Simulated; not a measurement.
# N3C5H5, a composed functional: a self-consistent calculation at fixed positions

Program: an electronic-structure code (development build), plane waves with its own PAW datasets. The system is an isolated atom, molecule or cluster in a periodic box.

## Input

Lengths are in Å, energies in eV and positions fractional. Keys for the starting density, mixing and convergence are left out.

```yaml
crystal:
  lattice:
    - [17.153296, 0.0, 0.0]
    - [0.0, 16.705986, 0.0]
    - [0.0, 0.0, 15.29916]
  atoms:
    - { symbol: "N", position: [0.555204706, 0.393310799, 0.587094281] }
    - { symbol: C, position: [0.602466925, 0.394979422, 0.514546243] }
    - { symbol: C, position: [0.582123221, 0.450535772, 0.444629524] }
    - { symbol: C, position: [0.515563684, 0.49973614, 0.455865897] }
    - { symbol: C, position: [0.473713488, 0.491582381, 0.532971295] }
    - { symbol: "N", position: [0.492792494, 0.438449509, 0.593679462] }
    - { symbol: C, position: [0.40186928, 0.544549467, 0.54829554] }
    - { symbol: "N", position: [0.405451189, 0.604108795, 0.598369588] }
    - { symbol: H, position: [0.651004827, 0.358339662, 0.508828185] }
    - { symbol: H, position: [0.617663183, 0.451763451, 0.391290599] }
    - { symbol: H, position: [0.501649939, 0.541096615, 0.409984605] }
    - { symbol: H, position: [0.348995173, 0.530120189, 0.51094004] }
    - { symbol: H, position: [0.359355158, 0.641660338, 0.608709401] }
kpoints:
  mp_grid: { grid: [1, 1, 1], shift: [0.0, 0.0, 0.0] }
magnetization:
  spin_polarized: false
scf:
  occupations: { method: methfessel_paxton, width: 0.1522 }
  lower_state_search: "off"
hamiltonian:
  pseudopotentials: { kind: paw }
  xc:
    exchange: { pbe: { weight: 1.0, kappa: 0.729, mu: 0.2709 } }
    correlation: lyp
basis:
  ecutwfc: 420
```

## Result

- Free energy: -2503.8599 eV per cell, -192.6046 eV per atom (its zero depends on the PAW datasets)
- Energy extrapolated to zero smearing: -2503.8599 eV per cell
- Valence electrons: 40
- k-points at the start of the run: 1
- Spin: not polarised

Electrons near each atom are the smooth valence density's integral over a sphere (radii in Å: N 1.02, C 1.06, H 0.66). The spheres may overlap, only waves up to 11 Å⁻¹ are summed, and the values aren't ionic charges.

| Atom | Electrons |
|---|---|
| N 1 | 5.45 |
| C 2 | 4.68 |
| C 3 | 4.60 |
| C 4 | 4.74 |
| C 5 | 4.89 |
| N 6 | 5.55 |
| C 7 | 4.81 |
| N 8 | 5.39 |
| H 9 | 0.94 |
| H 10 | 0.97 |
| H 11 | 0.98 |
| H 12 | 0.87 |
| H 13 | 0.95 |

Long-wave Fourier components of the smooth valence density, as its integral over the cell times exp(-iG·r), in electrons:

| h k l | d, Å | Re | Im |
|---|---|---|---|
| 1 0 0 | 17.153 | -34.8 | 0.38 |
| 0 1 0 | 16.706 | -34.9 | -4.58 |
| 0 0 1 | 15.299 | -35.4 | 7.97 |
| 1 1 0 | 11.968 | 37.1 | 4.29 |
| 1 -1 0 | 11.968 | 23.9 | -4.40 |
| 1 0 1 | 11.418 | 33.7 | -7.65 |
| 1 0 -1 | 11.418 | 27.7 | 6.33 |
| 0 1 1 | 11.283 | 30.9 | -1.87 |
| 0 1 -1 | 11.283 | 30.9 | 10.5 |
| 1 1 1 | 9.426 | -35.9 | 3.53 |
| 1 1 -1 | 9.426 | -29.8 | -11.1 |
| 1 -1 1 | 9.426 | -23.4 | 7.94 |
| 1 -1 -1 | 9.426 | -19.0 | 0.59 |
| 2 0 0 | 8.577 | 22.0 | -1.01 |

This state isn't known to be the ground state.
